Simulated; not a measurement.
# Pb2Pd2O4, a composed functional: a self-consistent calculation at fixed positions

Program: an electronic-structure code (development build), plane waves with its own PAW datasets. The cell is strained, with displaced atoms. It was generated, and needn't be a real material.

## Input

Lengths are in Å, energies in eV and positions fractional. Keys for the starting density, mixing and convergence are left out.

```yaml
crystal:
  lattice:
    - [0.012533, -0.044668, 4.809171]
    - [4.873775, -2.789926, 2.44349]
    - [4.916681, 2.885927, -2.418047]
  atoms:
    - { symbol: Pb, position: [0.0936, 0.744979, 0.286303] }
    - { symbol: Pb, position: [0.955177, 0.280613, 0.724976] }
    - { symbol: Pd, position: [0.55285, 0.970657, 0.509201] }
    - { symbol: Pd, position: [0.535192, 0.482099, 0.986972] }
    - { symbol: O, position: [0.047152, 0.323334, 0.394697] }
    - { symbol: O, position: [0.488346, 0.159266, 0.111891] }
    - { symbol: O, position: [0.957851, 0.648893, 0.617331] }
    - { symbol: O, position: [0.508942, 0.861104, 0.813858] }
kpoints:
  mp_grid: { grid: [5, 4, 4], shift: [0.5, 0.0, 0.5] }
magnetization:
  spin_polarized: false
scf:
  occupations: { method: fermi_dirac }
  lower_state_search: "off"
hamiltonian:
  pseudopotentials: { kind: paw }
  xc: { exchange: rpbe, correlation: vwn5 }
basis:
  ecutwfc: 420
```

## Result

- Free energy: -40408.8833 eV per cell, -5051.1104 eV per atom (its zero depends on the PAW datasets)
- Energy extrapolated to zero smearing: -40408.8681 eV per cell
- Valence electrons: 88
- k-points at the start of the run: 40
- Spin: not polarised

Electrons near each atom are the smooth valence density's integral over a sphere (radii in Å: Pb 1.40, Pd 1.40, O 0.95). The spheres may overlap, only waves up to 11 Å⁻¹ are summed, and the values aren't ionic charges.

| Atom | Electrons |
|---|---|
| Pb 1 | 11.85 |
| Pb 2 | 12.03 |
| Pd 3 | 17.72 |
| Pd 4 | 17.11 |
| O 5 | 5.59 |
| O 6 | 5.60 |
| O 7 | 5.77 |
| O 8 | 5.59 |

Long-wave Fourier components of the smooth valence density, as the integral over the cell of the density times exp(-iG·r), in electrons:

| h k l | d, Å | Re | Im |
|---|---|---|---|
| 0 0 1 | 4.922 | -6.05 | 4.06 |
| 0 1 1 | 4.894 | -13.5 | -7.80 |
| 0 1 0 | 4.839 | -1.75 | 0.26 |
| 1 1 0 | 4.325 | -8.21 | -1.17 |
| 1 0 -1 | 4.307 | -6.49 | 1.01 |
| 1 1 -1 | 3.691 | 9.23 | 3.63 |
| 1 0 0 | 3.623 | -9.85 | 4.56 |
| 1 0 -2 | 2.959 | -34.6 | 6.52 |
| 1 1 1 | 2.936 | 37.9 | -5.42 |
| 1 2 0 | 2.934 | -36.0 | 3.35 |
| 1 -1 -1 | 2.889 | 33.3 | -10.3 |
| 0 1 2 | 2.848 | -4.47 | -4.82 |
| 0 1 -1 | 2.815 | -18.9 | -3.92 |
| 0 2 1 | 2.799 | -0.63 | 0.24 |

This state isn't known to be the ground state.
